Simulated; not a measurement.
# Pt6Bi6, revPBE: a self-consistent calculation at fixed positions

Program: an electronic-structure code (development build), plane waves with its own PAW datasets. The cell is a slab in vacuum. It was generated, and needn't be a real material.

## Input

Lengths are in Å, energies in eV and positions fractional. Keys for the starting density, mixing and convergence are left out.

```yaml
crystal:
  lattice:
    - [5.407335, 0.0, 0.0]
    - [0.016012, 4.265167, 0.0]
    - [0.0, 0.0, 27.23039426]
  atoms:
    - { symbol: Pt, position: [0.006397, 0.888842, 0.31406129] }
    - { symbol: Pt, position: [0.019244, 0.403161, 0.45608891] }
    - { symbol: Pt, position: [0.037393, 0.884449, 0.595536] }
    - { symbol: Pt, position: [0.490153, 0.922958, 0.31215119] }
    - { symbol: Pt, position: [0.484593, 0.391116, 0.46006759] }
    - { symbol: Pt, position: [0.499988, 0.888776, 0.58665595] }
    - { symbol: Bi, position: [0.246894, 0.941985, 0.40664875] }
    - { symbol: Bi, position: [0.257986, 0.456475, 0.54276851] }
    - { symbol: Bi, position: [0.250762, 0.888104, 0.68784881] }
    - { symbol: Bi, position: [0.765939, 0.384728, 0.36520245] }
    - { symbol: Bi, position: [0.754018, 0.934283, 0.49150123] }
    - { symbol: Bi, position: [0.777465, 0.409478, 0.63070685] }
kpoints:
  mp_grid: { grid: [4, 4, 1], shift: [0.5, 0.0, 0.0] }
magnetization:
  spin_polarized: false
scf:
  occupations: { method: cold, width: 0.1814 }
  lower_state_search: "off"
hamiltonian:
  pseudopotentials: { kind: paw }
  xc: revpbe
efield:
  axis: 3
  dipole_correction: true
basis:
  ecutwfc: 420
```

## Result

- Free energy: -149640.1770 eV per cell, -12470.0147 eV per atom (its zero depends on the PAW datasets)
- Energy extrapolated to zero smearing: -149640.1660 eV per cell
- Valence electrons: 198
- k-points at the start of the run: 8
- Spin: not polarised

Electrons near each atom are the smooth valence density's integral over a sphere (radii in Å: Pt 1.40, Bi 1.40). The spheres may overlap, only waves up to 11 Å⁻¹ are summed, and the values aren't ionic charges.

| Atom | Electrons |
|---|---|
| Pt 1 | 16.89 |
| Pt 2 | 17.30 |
| Pt 3 | 17.22 |
| Pt 4 | 16.84 |
| Pt 5 | 17.32 |
| Pt 6 | 17.15 |
| Bi 7 | 12.91 |
| Bi 8 | 13.10 |
| Bi 9 | 12.71 |
| Bi 10 | 12.79 |
| Bi 11 | 12.99 |
| Bi 12 | 12.86 |

Long-wave Fourier components of the smooth valence density, as its integral over the cell times exp(-iG·r), in electrons:

| h k l | d, Å | Re | Im |
|---|---|---|---|
| 0 0 1 | 27.230 | -146 | -14.5 |
| 0 0 2 | 13.615 | 39.4 | 7.88 |
| 0 0 3 | 9.077 | 26.8 | 11.7 |
| 0 0 4 | 6.808 | -21.2 | -16.3 |
| 0 0 5 | 5.446 | -7.99 | -6.57 |
| 1 0 0 | 5.407 | 2.63 | -8.65 |
| 1 0 1 | 5.304 | 6.86 | 5.35 |
| 1 0 -1 | 5.304 | -9.41 | 4.47 |
| 1 0 2 | 5.026 | -7.35 | 0.40 |
| 1 0 -2 | 5.026 | 3.01 | -0.22 |
| 1 0 3 | 4.646 | 1.30 | 0.01 |
| 1 0 -3 | 4.646 | 10.2 | 4.07 |
| 0 0 6 | 4.538 | 7.33 | 37.4 |
| 0 1 0 | 4.265 | 22.3 | 16.1 |

This state isn't known to be the ground state.
